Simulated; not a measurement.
# Ni2Si2Re, PBE: a self-consistent calculation at fixed positions

Program: an electronic-structure code (development build), plane waves with its own PAW datasets. The cell is a known structure type with other elements put in, at an estimated volume. It was generated, and needn't be a real material.

## Input

Lengths are in Å, energies in eV and positions fractional. Keys for the starting density, mixing and convergence are left out.

```yaml
crystal:
  lattice:
    - [0.0, 3.790565, 0.0]
    - [3.790565, 0.0, 0.0]
    - [1.895283, 1.895283, -4.559275]
  atoms:
    - { symbol: Ni, position: [0.75, 0.25, 0.5] }
    - { symbol: Ni, position: [0.25, 0.75, 0.5] }
    - { symbol: Si, position: [0.375, 0.375, 0.25] }
    - { symbol: Si, position: [0.625, 0.625, 0.75] }
    - { symbol: Re, position: [0.0, 0.0, 0.0] }
kpoints:
  mp_grid: { grid: [5, 5, 4], shift: [0.0, 0.0, 0.0] }
magnetization:
  spin_polarized: false
scf:
  occupations: { method: fermi_dirac, width: 0.0589 }
  lower_state_search: "off"
hamiltonian:
  pseudopotentials: { kind: paw }
  xc: pbe
basis:
  ecutwfc: 420
```

## Result

- Free energy: -23818.8602 eV per cell, -4763.7720 eV per atom (its zero depends on the PAW datasets)
- Energy extrapolated to zero smearing: -23818.8401 eV per cell
- Valence electrons: 59
- k-points at the start of the run: 33
- Spin: not polarised

Electrons near each atom are the smooth valence density's integral over a sphere (radii in Å: Ni 1.38, Si 1.40, Re 1.40). The spheres may overlap, only waves up to 11 Å⁻¹ are summed, and the values aren't ionic charges.

| Atom | Electrons |
|---|---|
| Ni 1 | 18.35 |
| Ni 2 | 18.35 |
| Si 3 | 4.12 |
| Si 4 | 4.12 |
| Re 5 | 13.28 |

Long-wave Fourier components of the smooth valence density, as its integral over the cell times exp(-iG·r), in electrons:

| h k l | d, Å | Re | Im |
|---|---|---|---|
| 0 0 1 | 4.559 | -20.3 | 0.00 |
| 0 1 1 | 3.500 | 7.28 | 0.00 |
| 1 0 1 | 3.500 | 7.28 | 0.00 |
| 0 1 0 | 3.500 | 7.28 | 0.00 |
| 1 0 0 | 3.500 | 7.28 | 0.00 |
| 1 1 1 | 2.680 | -17.1 | 0.00 |
| 1 -1 0 | 2.680 | -17.1 | 0.00 |
| 0 1 2 | 2.371 | 6.60 | 0.00 |
| 0 1 -1 | 2.371 | 6.60 | 0.00 |
| 1 0 2 | 2.371 | 6.60 | 0.00 |
| 1 0 -1 | 2.371 | 6.60 | 0.00 |
| 1 1 2 | 2.311 | 29.1 | 0.00 |
| 1 -1 1 | 2.311 | 29.1 | 0.00 |
| 1 -1 -1 | 2.311 | 29.1 | 0.00 |

This state isn't known to be the ground state.
